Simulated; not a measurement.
# H2BaPd2, PBE0: a self-consistent calculation at fixed positions

Program: an electronic-structure code (development build), plane waves with its own PAW datasets. The cell is a known structure type with other elements put in, at an estimated volume. It was generated, and needn't be a real material.

## Input

Lengths are in Å, energies in eV and positions fractional. Keys for the starting density, mixing and convergence are left out.

```yaml
crystal:
  lattice:
    - [2.208189, 3.824693, 0.0]
    - [-2.208189, 3.824693, 0.0]
    - [0.0, 0.0, 4.777696]
  atoms:
    - { symbol: H, position: [0.3333, 0.3334, 0.1232] }
    - { symbol: H, position: [0.6667, 0.6666, 0.8768] }
    - { symbol: Ba, position: [0.0, 0.0, 0.0] }
    - { symbol: Pd, position: [0.3333, 0.3334, 0.468] }
    - { symbol: Pd, position: [0.6667, 0.6666, 0.532] }
kpoints:
  mp_grid: { grid: [3, 3, 3], shift: [0, 0, 0] }
magnetization:
  spin_polarized: false
scf:
  occupations: { method: methfessel_paxton, width: 0.0736 }
hamiltonian:
  pseudopotentials: { kind: paw }
  xc: pbe0
basis:
  ecutwfc: 420
```

## Result

The hybrid ran on the mesh above. Its free energy and density were then corrected to a 5×5×4 mesh, by adding the change that a PBE run showed between the two meshes.

- Free energy: -19935.6158 eV per cell, -3987.1232 eV per atom (its zero depends on the PAW datasets)
- Valence electrons: 48
- k-points at the start of the run: 10
- Spin: not polarised

Electrons near each atom are the smooth valence density's integral over a sphere (radii in Å: H 0.66, Ba 1.40, Pd 1.40). The spheres may overlap, only waves up to 11 Å⁻¹ are summed, and the values aren't ionic charges.

| Atom | Electrons |
|---|---|
| H 1 | 0.69 |
| H 2 | 0.69 |
| Ba 3 | 7.39 |
| Pd 4 | 17.49 |
| Pd 5 | 17.49 |

Long-wave Fourier components of the smooth valence density, as its integral over the cell times exp(-iG·r), in electrons:

| h k l | d, Å | Re | Im |
|---|---|---|---|
| 0 0 1 | 4.778 | -22.0 | 0.00 |
| 0 1 0 | 3.825 | -9.56 | 0.00 |
| 1 1 0 | 3.825 | -9.54 | 0.00 |
| 1 0 0 | 3.825 | -9.54 | 0.00 |
| 0 1 1 | 2.986 | 9.27 | 0.00 |
| 0 1 -1 | 2.986 | 19.3 | 0.00 |
| 1 0 1 | 2.986 | 9.25 | 0.00 |
| 1 0 -1 | 2.986 | 19.3 | 0.00 |
| 1 1 1 | 2.986 | 19.3 | 0.00 |
| 1 1 -1 | 2.986 | 9.25 | 0.00 |
| 0 0 2 | 2.389 | 19.4 | 0.00 |
| 1 2 0 | 2.208 | 19.5 | 0.00 |
| 1 -1 0 | 2.208 | 19.5 | 0.00 |
| 2 1 0 | 2.208 | 19.5 | 0.00 |

This state isn't known to be the ground state.
